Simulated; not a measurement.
# Ca2Pd2O6, r2SCAN: a self-consistent calculation at fixed positions

Program: an electronic-structure code (development build), plane waves with its own PAW datasets. The cell is a known structure type with other elements put in, then strained and with its atoms displaced. It was generated, and needn't be a real material.

## Input

Lengths are in Å, energies in eV and positions fractional. Keys for the starting density, mixing and convergence are left out.

```yaml
crystal:
  lattice:
    - [3.127284, -0.025858, 0.047295]
    - [1.604383, -5.001453, 0.005967]
    - [-0.110063, -0.026113, -7.697356]
  atoms:
    - { symbol: Ca, position: [0.238136, 0.499161, 0.745538] }
    - { symbol: Ca, position: [0.741518, 0.496389, 0.253441] }
    - { symbol: Pd, position: [0.990125, 0.011127, 0.993937] }
    - { symbol: Pd, position: [0.006291, 0.989083, 0.497853] }
    - { symbol: O, position: [0.937372, 0.143055, 0.746633] }
    - { symbol: O, position: [0.107829, 0.848496, 0.245903] }
    - { symbol: O, position: [0.613729, 0.765801, 0.943621] }
    - { symbol: O, position: [0.356454, 0.240814, 0.450358] }
    - { symbol: O, position: [0.373357, 0.261874, 0.05153] }
    - { symbol: O, position: [0.626245, 0.755813, 0.550189] }
kpoints:
  mp_grid: { grid: [6, 4, 3], shift: [0.0, 0.0, 0.0] }
magnetization:
  spin_polarized: false
scf:
  occupations: { method: gaussian, width: 0.2783 }
  lower_state_search: "off"
hamiltonian:
  pseudopotentials: { kind: paw }
  xc: r2scan
basis:
  ecutwfc: 500
```

## Result

- Free energy: -21026.9400 eV per cell, -2102.6940 eV per atom (its zero depends on the PAW datasets)
- Energy extrapolated to zero smearing: -21026.9387 eV per cell
- Valence electrons: 92
- k-points at the start of the run: 38
- Spin: not polarised

Electrons near each atom are the smooth valence density's integral over a sphere (radii in Å: Ca 1.40, Pd 1.40, O 0.95). The spheres may overlap, only waves up to 11 Å⁻¹ are summed, and the values aren't ionic charges.

| Atom | Electrons |
|---|---|
| Ca 1 | 8.49 |
| Ca 2 | 8.52 |
| Pd 3 | 17.64 |
| Pd 4 | 17.72 |
| O 5 | 5.66 |
| O 6 | 5.63 |
| O 7 | 5.63 |
| O 8 | 5.65 |
| O 9 | 5.64 |
| O 10 | 5.69 |

Long-wave Fourier components of the smooth valence density, as its integral over the cell times exp(-iG·r), in electrons:

| h k l | d, Å | Re | Im |
|---|---|---|---|
| 0 0 1 | 7.695 | -0.51 | 0.58 |
| 0 1 0 | 4.988 | 21.7 | -0.07 |
| 0 1 1 | 4.199 | 1.67 | -0.94 |
| 0 1 -1 | 4.172 | -1.67 | -2.62 |
| 0 0 2 | 3.847 | 19.1 | 1.01 |
| 0 1 2 | 3.057 | 29.0 | 1.36 |
| 0 1 -2 | 3.036 | 29.3 | -1.75 |
| 1 1 0 | 2.997 | 17.6 | -0.88 |
| 1 0 0 | 2.969 | 17.8 | -1.40 |
| 1 1 -1 | 2.818 | 4.43 | 1.37 |
| 1 0 -1 | 2.798 | -2.80 | -0.22 |
| 1 1 1 | 2.768 | -2.80 | -0.66 |
| 1 0 1 | 2.742 | 1.70 | 2.27 |
| 0 0 3 | 2.565 | 0.14 | 0.95 |

This state isn't known to be the ground state.
